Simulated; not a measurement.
# Cl3OsF, PBE: a self-consistent calculation at fixed positions

Program: an electronic-structure code (development build), plane waves with its own PAW datasets. The cell is a crystal's, with a point defect. It was generated, and needn't be a real material.

## Input

Lengths are in Å, energies in eV and positions fractional. Keys for the starting density, mixing and convergence are left out.

```yaml
crystal:
  lattice:
    - [3.802608, 4.001439, -0.013449]
    - [3.780784, -3.980656, -0.026684]
    - [0.018019, -0.005659, -3.470792]
  atoms:
    - { symbol: Cl, position: [0.173703, 0.79943, 0.519733] }
    - { symbol: Cl, position: [0.865497, 0.211551, 0.532426] }
    - { symbol: Os, position: [0.004893, 0.984058, 0.067685] }
    - { symbol: Cl, position: [0.270114, 0.315252, 0.052716] }
    - { symbol: F, position: [0.694073, 0.656926, 0.967054] }
kpoints:
  mp_grid: { grid: [3, 4, 5], shift: [0.0, 0.0, 0.5] }
magnetization:
  spin_polarized: false
scf:
  occupations: { method: fermi_dirac }
  lower_state_search: "off"
hamiltonian:
  pseudopotentials: { kind: paw }
  xc: pbe
basis:
  ecutwfc: 420
```

## Result

- Free energy: -15429.7481 eV per cell, -3085.9496 eV per atom (its zero depends on the PAW datasets)
- Energy extrapolated to zero smearing: -15429.6803 eV per cell
- Valence electrons: 44
- k-points at the start of the run: 31
- Spin: not polarised

Electrons near each atom are the smooth valence density's integral over a sphere (radii in Å: Cl 1.28, Os 1.40, F 0.96). The spheres may overlap, only waves up to 11 Å⁻¹ are summed, and the values aren't ionic charges.

| Atom | Electrons |
|---|---|
| Cl 1 | 6.46 |
| Cl 2 | 6.38 |
| Os 3 | 15.10 |
| Cl 4 | 6.23 |
| F 5 | 6.55 |

Long-wave Fourier components of the smooth valence density, as its integral over the cell times exp(-iG·r), in electrons:

| h k l | d, Å | Re | Im |
|---|---|---|---|
| 1 0 0 | 5.513 | 16.4 | -0.58 |
| 0 1 0 | 5.483 | 10.2 | 1.47 |
| 1 -1 0 | 3.991 | 15.8 | -1.07 |
| 1 1 0 | 3.792 | 11.6 | -3.28 |
| 0 0 1 | 3.471 | 10.8 | -3.03 |
| 0 1 1 | 2.946 | 0.69 | -1.21 |
| 1 0 1 | 2.944 | -0.31 | -1.27 |
| 1 0 -1 | 2.930 | 4.46 | 5.25 |
| 0 1 -1 | 2.920 | 3.27 | 5.79 |
| 2 0 0 | 2.756 | -0.71 | -2.79 |
| 0 2 0 | 2.741 | -1.11 | -0.72 |
| 1 -1 -1 | 2.623 | 17.8 | 1.90 |
| 1 -1 1 | 2.615 | 17.4 | -5.18 |
| 1 1 1 | 2.574 | -1.54 | -3.70 |

This state isn't known to be the ground state.
